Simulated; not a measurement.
# DyGe3, PBE: a self-consistent calculation at fixed positions

Program: an electronic-structure code (development build), plane waves with its own PAW datasets. The cell is a known structure type with other elements put in, then strained and with its atoms displaced. It was generated, and needn't be a real material.

## Input

Lengths are in Å, energies in eV and positions fractional. Keys for the starting density, mixing and convergence are left out.

```yaml
crystal:
  lattice:
    - [4.357732, -0.007433, -0.015769]
    - [-0.007433, 4.401061, -0.026187]
    - [-0.015769, -0.026187, 4.348087]
  atoms:
    - { symbol: Dy, position: [0.000376, 0.940716, 0.006908] }
    - { symbol: Ge, position: [0.052795, 0.523215, 0.524748] }
    - { symbol: Ge, position: [0.515144, 0.044621, 0.525689] }
    - { symbol: Ge, position: [0.494848, 0.534372, 0.986089] }
kpoints:
  mp_grid: { grid: [4, 4, 4], shift: [0.0, 0.0, 0.5] }
magnetization:
  spin_polarized: true
scf:
  occupations: { method: fermi_dirac }
hamiltonian:
  pseudopotentials: { kind: paw }
  xc: pbe
basis:
  ecutwfc: 420
```

## Result

- Free energy: -23491.5795 eV per cell, -5872.8949 eV per atom (its zero depends on the PAW datasets)
- Energy extrapolated to zero smearing: -23491.5026 eV per cell
- Valence electrons: 62
- k-points at the start of the run: 32
- Spin: collinear
- Total spin moment of the cell: about 4.5 μB

Electrons near each atom are the smooth valence density's integral over a sphere (radii in Å: Dy 1.40, Ge 1.40). The spheres may overlap, only waves up to 11 Å⁻¹ are summed, and the values aren't ionic charges. The spin moments are the program's own, from other spheres that don't overlap.

| Atom | Electrons | Spin moment, μB |
|---|---|---|
| Dy 1 | 17.90 | 4.60 |
| Ge 2 | 12.84 | -0.02 |
| Ge 3 | 12.78 | -0.02 |
| Ge 4 | 12.85 | -0.02 |

Long-wave Fourier components of the smooth valence density, as its integral over the cell times exp(-iG·r), in electrons:

| h k l | d, Å | Re | Im |
|---|---|---|---|
| 0 1 0 | 4.401 | 3.00 | 6.71 |
| 1 0 0 | 4.358 | 3.55 | -3.04 |
| 0 0 1 | 4.348 | 4.35 | 3.94 |
| 0 1 -1 | 3.112 | 2.43 | 9.46 |
| 1 -1 0 | 3.102 | 2.12 | -2.33 |
| 1 1 0 | 3.091 | 3.74 | 11.0 |
| 1 0 -1 | 3.089 | 3.13 | 3.41 |
| 0 1 1 | 3.075 | 2.83 | 6.73 |
| 1 0 1 | 3.067 | 3.82 | 0.36 |
| 1 1 -1 | 2.536 | 35.1 | -2.49 |
| 1 -1 1 | 2.529 | 35.0 | -4.30 |
| 1 -1 -1 | 2.521 | 35.6 | 0.49 |
| 1 1 1 | 2.503 | 33.1 | -6.81 |
| 0 2 0 | 2.200 | 28.3 | -3.27 |

This state isn't known to be the ground state. An open f shell has many self-consistent states, and a run often ends in a higher one.
